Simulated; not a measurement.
# Sr4Sn2S8, PBE: a self-consistent calculation at fixed positions

Program: an electronic-structure code (development build), plane waves with its own PAW datasets. The cell is a slab in vacuum. It was generated, and needn't be a real material.

## Input

Lengths are in Å, energies in eV and positions fractional. Keys for the starting density, mixing and convergence are left out.

```yaml
crystal:
  lattice:
    - [6.512821, 0.0, 0.0]
    - [-2.191215, -11.485724, 0.0]
    - [0.0, 0.0, 16.851225]
  atoms:
    - { symbol: Sr, position: [0.121204, 0.095856, 0.102265] }
    - { symbol: Sr, position: [0.993828, 0.738854, 0.247034] }
    - { symbol: Sr, position: [0.773653, 0.341499, 0.121801] }
    - { symbol: Sr, position: [0.428058, 0.802204, 0.057551] }
    - { symbol: Sn, position: [0.317118, 0.496438, 0.23739] }
    - { symbol: Sn, position: [0.684527, 0.989427, 0.255594] }
    - { symbol: S, position: [0.610487, 0.10904, 0.047324] }
    - { symbol: S, position: [0.919683, 0.198388, 0.243093] }
    - { symbol: S, position: [0.446414, 0.665133, 0.23694] }
    - { symbol: S, position: [0.04194, 0.602494, 0.063584] }
    - { symbol: S, position: [0.317401, 0.367416, 0.121474] }
    - { symbol: S, position: [0.312265, 0.975507, 0.238991] }
    - { symbol: S, position: [0.885843, 0.478966, 0.252786] }
    - { symbol: S, position: [0.814928, 0.874991, 0.14917] }
kpoints:
  mp_grid: { grid: [3, 2, 1], shift: [0.5, 0.0, 0.0] }
magnetization:
  spin_polarized: false
scf:
  occupations: { method: fermi_dirac }
  lower_state_search: "off"
hamiltonian:
  pseudopotentials: { kind: paw }
  xc: pbe
basis:
  ecutwfc: 420
```

## Result

- Free energy: -33451.1379 eV per cell, -2389.3670 eV per atom (its zero depends on the PAW datasets)
- Energy extrapolated to zero smearing: -33450.9251 eV per cell
- Valence electrons: 116
- k-points at the start of the run: 4
- Spin: not polarised

Electrons near each atom are the smooth valence density's integral over a sphere (radii in Å: Sr 1.40, Sn 1.40, S 1.32). The spheres may overlap, only waves up to 11 Å⁻¹ are summed, and the values aren't ionic charges.

| Atom | Electrons |
|---|---|
| Sr 1 | 7.95 |
| Sr 2 | 8.01 |
| Sr 3 | 8.03 |
| Sr 4 | 7.91 |
| Sn 5 | 12.53 |
| Sn 6 | 12.17 |
| S 7 | 5.12 |
| S 8 | 5.15 |
| S 9 | 5.66 |
| S 10 | 5.06 |
| S 11 | 5.21 |
| S 12 | 5.25 |
| S 13 | 5.18 |
| S 14 | 5.38 |

Long-wave Fourier components of the smooth valence density, as its integral over the cell times exp(-iG·r), in electrons:

| h k l | d, Å | Re | Im |
|---|---|---|---|
| 0 0 1 | 16.851 | 44.2 | -89.1 |
| 0 1 0 | 11.486 | 3.77 | 4.40 |
| 0 1 1 | 9.491 | 7.78 | -2.71 |
| 0 1 -1 | 9.491 | -0.93 | -1.58 |
| 0 0 2 | 8.426 | -39.6 | -44.1 |
| 0 1 2 | 6.794 | -0.99 | -6.82 |
| 0 1 -2 | 6.794 | 9.29 | -5.07 |
| 1 0 0 | 6.397 | 0.67 | 0.94 |
| 1 -1 0 | 6.096 | -11.5 | 19.3 |
| 1 0 1 | 5.981 | 0.65 | -4.50 |
| 1 0 -1 | 5.981 | -2.87 | 0.43 |
| 0 2 0 | 5.743 | 14.5 | 0.70 |
| 1 -1 1 | 5.732 | 10.7 | 7.23 |
| 1 -1 -1 | 5.732 | -23.8 | -1.58 |

This state isn't known to be the ground state.
